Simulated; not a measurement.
# Sb2Na2Ti2O, PBE +U: a self-consistent calculation at fixed positions

Program: an electronic-structure code (development build), plane waves with its own PAW datasets. The cell is strained, with displaced atoms. It was generated, and needn't be a real material.

## Input

Lengths are in Å, energies in eV and positions fractional. Keys for the starting density, mixing and convergence are left out.

```yaml
crystal:
  lattice:
    - [-0.021927, 4.274233, 0.201214]
    - [4.273975, -0.021927, -0.004552]
    - [2.1351, 1.724996, -7.994599]
  atoms:
    - { symbol: Sb, position: [0.115607, 0.118612, 0.766707] }
    - { symbol: Sb, position: [0.856636, 0.877694, 0.235344] }
    - { symbol: Na, position: [0.333995, 0.327022, 0.350357] }
    - { symbol: Na, position: [0.679305, 0.704046, 0.632586] }
    - { symbol: Ti, position: [0.504607, 0.005883, 0.991349] }
    - { symbol: Ti, position: [0.998835, 0.503154, 0.016522] }
    - { symbol: O, position: [0.476782, 0.547798, 0.998174] }
kpoints:
  mp_grid: { grid: [4, 4, 3], shift: [0.5, 0.0, 0.5] }
magnetization:
  spin_polarized: true
scf:
  occupations: { method: cold, width: 0.0168 }
hamiltonian:
  pseudopotentials: { kind: paw }
  xc: pbe
  hubbard:
    projectors: all-electron-ortho-atomic
    sites: [{ species: Ti, l: d, u: 3.12, j: 0.71 }]
basis:
  ecutwfc: 420
```

## Result

- Free energy: -21509.0181 eV per cell, -3072.7169 eV per atom (its zero depends on the PAW datasets)
- Energy extrapolated to zero smearing: -21509.0181 eV per cell
- Valence electrons: 78
- k-points at the start of the run: 24
- Spin: collinear
- Total spin moment of the cell: about 2.0 μB

Electrons near each atom are the smooth valence density's integral over a sphere (radii in Å: Sb 1.40, Na 1.40, Ti 1.40, O 0.95). The spheres may overlap, only waves up to 11 Å⁻¹ are summed, and the values aren't ionic charges. The spin moments are the program's own, from other spheres that don't overlap.

| Atom | Electrons | Spin moment, μB |
|---|---|---|
| Sb 1 | 13.31 | -0.06 |
| Sb 2 | 13.35 | -0.06 |
| Na 3 | 8.28 | 0.00 |
| Na 4 | 8.27 | 0.00 |
| Ti 5 | 11.08 | 0.62 |
| Ti 6 | 10.96 | 0.75 |
| O 7 | 5.71 | -0.04 |

Long-wave Fourier components of the smooth valence density, as its integral over the cell times exp(-iG·r), in electrons:

| h k l | d, Å | Re | Im |
|---|---|---|---|
| 0 0 1 | 8.065 | 19.7 | -1.06 |
| 1 0 0 | 4.219 | 3.47 | 1.25 |
| 0 1 1 | 4.133 | 4.95 | 3.14 |
| 0 1 0 | 4.130 | 5.82 | 2.12 |
| 0 0 2 | 4.033 | -2.15 | -0.78 |
| 1 0 1 | 4.023 | 6.56 | -0.55 |
| 1 0 -1 | 3.507 | -4.21 | -1.63 |
| 0 1 2 | 3.348 | -1.96 | 3.82 |
| 0 1 -1 | 3.343 | -3.26 | -2.11 |
| 1 0 2 | 3.192 | -1.43 | -2.81 |
| 1 -1 0 | 3.032 | 20.6 | 3.82 |
| 1 1 1 | 3.002 | 20.8 | 0.80 |
| 1 -1 -1 | 2.906 | -16.7 | 1.33 |
| 1 1 0 | 2.877 | -18.1 | 1.05 |

This state isn't known to be the ground state.
